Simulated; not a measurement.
# CsHgAu3, a composed functional: a self-consistent calculation at fixed positions

Program: an electronic-structure code (development build), plane waves with its own PAW datasets. The cell is a known structure type with other elements put in, at an estimated volume. It was generated, and needn't be a real material.

## Input

Lengths are in Å, energies in eV and positions fractional. Keys for the starting density, mixing and convergence are left out.

```yaml
crystal:
  lattice:
    - [5.316531, 0.0, 0.0]
    - [0.0, 5.316531, 0.0]
    - [0.0, 0.0, 5.316531]
  atoms:
    - { symbol: Cs, position: [0.0, 0.0, 0.0] }
    - { symbol: Hg, position: [0.5, 0.5, 0.5] }
    - { symbol: Au, position: [0.0, 0.5, 0.5] }
    - { symbol: Au, position: [0.5, 0.0, 0.5] }
    - { symbol: Au, position: [0.5, 0.5, 0.0] }
kpoints:
  mp_grid: { grid: [4, 4, 4], shift: [0.5, 0.5, 0.5] }
magnetization:
  spin_polarized: false
scf:
  occupations: { method: fermi_dirac, width: 0.0263 }
  lower_state_search: "off"
hamiltonian:
  pseudopotentials: { kind: paw }
  xc: { exchange: r2scan, correlation: pbe }
basis:
  ecutwfc: 500
```

## Result

- Free energy: -58995.8013 eV per cell, -11799.1603 eV per atom (its zero depends on the PAW datasets)
- Energy extrapolated to zero smearing: -58995.7950 eV per cell
- Valence electrons: 86
- k-points at the start of the run: 4
- Spin: not polarised

Electrons near each atom are the smooth valence density's integral over a sphere (radii in Å: Cs 1.40, Hg 1.40, Au 1.40). The spheres may overlap, only waves up to 11 Å⁻¹ are summed, and the values aren't ionic charges.

| Atom | Electrons |
|---|---|
| Cs 1 | 6.69 |
| Hg 2 | 18.80 |
| Au 3 | 17.81 |
| Au 4 | 17.81 |
| Au 5 | 17.81 |

Long-wave Fourier components of the smooth valence density, as its integral over the cell times exp(-iG·r), in electrons:

| h k l | d, Å | Re | Im |
|---|---|---|---|
| 0 0 1 | 5.316 | -27.0 | 0.00 |
| 0 1 0 | 5.316 | -27.0 | 0.00 |
| 1 0 0 | 5.316 | -27.0 | 0.00 |
| 0 1 1 | 3.759 | 4.96 | 0.00 |
| 0 1 -1 | 3.759 | 4.96 | 0.00 |
| 1 0 1 | 3.759 | 4.96 | 0.00 |
| 1 0 -1 | 3.759 | 4.96 | 0.00 |
| 1 1 0 | 3.759 | 4.96 | 0.00 |
| 1 -1 0 | 3.759 | 4.96 | 0.00 |
| 1 1 1 | 3.070 | 26.4 | 0.00 |
| 1 1 -1 | 3.070 | 26.4 | 0.00 |
| 1 -1 1 | 3.070 | 26.4 | 0.00 |
| 1 -1 -1 | 3.070 | 26.4 | 0.00 |
| 0 0 2 | 2.658 | 44.7 | 0.00 |

This state isn't known to be the ground state.
